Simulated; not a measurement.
# Sb3PdLu2, a composed functional: a self-consistent calculation at fixed positions

Program: an electronic-structure code (development build), plane waves with its own PAW datasets. The cell is a known structure type with other elements put in, at an estimated volume. It was generated, and needn't be a real material.

## Input

Lengths are in Å, energies in eV and positions fractional. Keys for the starting density, mixing and convergence are left out.

```yaml
crystal:
  lattice:
    - [3.951436, 0.0, 0.0]
    - [0.0, 3.951436, 0.0]
    - [0.0, 0.0, 8.660089]
  atoms:
    - { symbol: Sb, position: [0.5, 0.5, 0.0] }
    - { symbol: Pd, position: [0.0, 0.0, 0.0] }
    - { symbol: Lu, position: [0.0, 0.5, 0.734] }
    - { symbol: Lu, position: [0.5, 0.0, 0.266] }
    - { symbol: Sb, position: [0.0, 0.5, 0.382] }
    - { symbol: Sb, position: [0.5, 0.0, 0.618] }
kpoints:
  mp_grid: { grid: [3, 3, 1], shift: [0, 0, 0] }
magnetization:
  spin_polarized: false
scf:
  occupations: { method: fermi_dirac }
hamiltonian:
  pseudopotentials: { kind: paw }
  xc: { exchange: pbesol, correlation: pbesol, exx: { coeff: 0.322 } }
basis:
  ecutwfc: 420
```

## Result

The hybrid ran on the mesh above. Its free energy and density were then corrected to a 5×5×2 mesh, by adding the change that a PBEsol run showed between the two meshes.

- Free energy: -55561.7689 eV per cell, -9260.2948 eV per atom (its zero depends on the PAW datasets)
- Valence electrons: 113
- k-points at the start of the run: 3
- Spin: not polarised

Electrons near each atom are the smooth valence density's integral over a sphere (radii in Å: Sb 1.40, Pd 1.40, Lu 1.40). The spheres may overlap, only waves up to 11 Å⁻¹ are summed, and the values aren't ionic charges.

| Atom | Electrons |
|---|---|
| Sb 1 | 13.27 |
| Pd 2 | 17.40 |
| Lu 3 | 22.96 |
| Lu 4 | 22.96 |
| Sb 5 | 13.26 |
| Sb 6 | 13.26 |

Long-wave Fourier components of the smooth valence density, as its integral over the cell times exp(-iG·r), in electrons:

| h k l | d, Å | Re | Im |
|---|---|---|---|
| 0 0 1 | 8.660 | 5.63 | 0.00 |
| 0 0 2 | 4.330 | -12.1 | 0.00 |
| 0 1 0 | 3.951 | 3.08 | 0.00 |
| 1 0 0 | 3.951 | 3.08 | 0.00 |
| 0 1 1 | 3.595 | 3.05 | -23.7 |
| 0 1 -1 | 3.595 | 3.05 | 23.7 |
| 1 0 1 | 3.595 | 3.05 | 23.7 |
| 1 0 -1 | 3.595 | 3.05 | -23.7 |
| 0 1 2 | 2.919 | 2.80 | -10.6 |
| 0 1 -2 | 2.919 | 2.80 | 10.6 |
| 1 0 2 | 2.919 | 2.80 | 10.6 |
| 1 0 -2 | 2.919 | 2.80 | -10.6 |
| 0 0 3 | 2.887 | 40.4 | 0.00 |
| 1 1 0 | 2.794 | -30.1 | 0.00 |

This state isn't known to be the ground state.
